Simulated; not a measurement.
# TbSi2Pd2, r2SCAN: a self-consistent calculation at fixed positions

Program: an electronic-structure code (development build), plane waves with its own PAW datasets. The cell matches entry 1538945 of the Crystallography Open Database, at 0.975 times its volume per atom.

## Input

Lengths are in Å, energies in eV and positions fractional. Keys for the starting density, mixing and convergence are left out.

```yaml
crystal:
  lattice:
    - [0.0, 4.099682, 0.0]
    - [4.099682, 0.0, 0.0]
    - [2.049841, 2.049841, -4.896016]
  atoms:
    - { symbol: Tb, position: [0.0, 0.0, 0.0] }
    - { symbol: Si, position: [0.385, 0.385, 0.23] }
    - { symbol: Si, position: [0.615, 0.615, 0.77] }
    - { symbol: Pd, position: [0.75, 0.25, 0.5] }
    - { symbol: Pd, position: [0.25, 0.75, 0.5] }
kpoints:
  mp_grid: { grid: [5, 5, 4], shift: [0.0, 0.0, 0.5] }
magnetization:
  spin_polarized: false
scf:
  occupations: { method: cold, width: 0.2112 }
hamiltonian:
  pseudopotentials: { kind: paw }
  xc: r2scan
basis:
  ecutwfc: 500
```

## Result

- Free energy: -25205.5599 eV per cell, -5041.1120 eV per atom (its zero depends on the PAW datasets)
- Energy extrapolated to zero smearing: -25205.5556 eV per cell
- Valence electrons: 63
- k-points at the start of the run: 50 (the crystal's symmetry wasn't imposed)
- Spin: not polarised

Electrons near each atom are the smooth valence density's integral over a sphere (radii in Å: Tb 1.40, Si 1.40, Pd 1.40). The spheres may overlap, only waves up to 11 Å⁻¹ are summed, and the values aren't ionic charges.

| Atom | Electrons |
|---|---|
| Tb 1 | 16.80 |
| Si 2 | 3.85 |
| Si 3 | 3.85 |
| Pd 4 | 17.65 |
| Pd 5 | 17.65 |

Long-wave Fourier components of the smooth valence density, as its integral over the cell times exp(-iG·r), in electrons:

| h k l | d, Å | Re | Im |
|---|---|---|---|
| 0 0 1 | 4.896 | -14.3 | 0.00 |
| 0 1 0 | 3.782 | 10.7 | 0.00 |
| 0 1 1 | 3.782 | 10.7 | 0.00 |
| 1 0 0 | 3.782 | 10.7 | 0.00 |
| 1 0 1 | 3.782 | 10.7 | 0.00 |
| 1 1 1 | 2.899 | -9.52 | 0.00 |
| 1 -1 0 | 2.899 | -9.53 | 0.00 |
| 0 1 2 | 2.554 | 10.7 | 0.00 |
| 0 1 -1 | 2.554 | 10.7 | 0.00 |
| 1 0 2 | 2.554 | 10.7 | 0.00 |
| 1 0 -1 | 2.554 | 10.7 | 0.00 |
| 1 1 0 | 2.494 | 29.6 | 0.00 |
| 1 1 2 | 2.494 | 29.6 | 0.00 |
| 1 -1 1 | 2.494 | 29.6 | 0.00 |

This state isn't known to be the ground state.
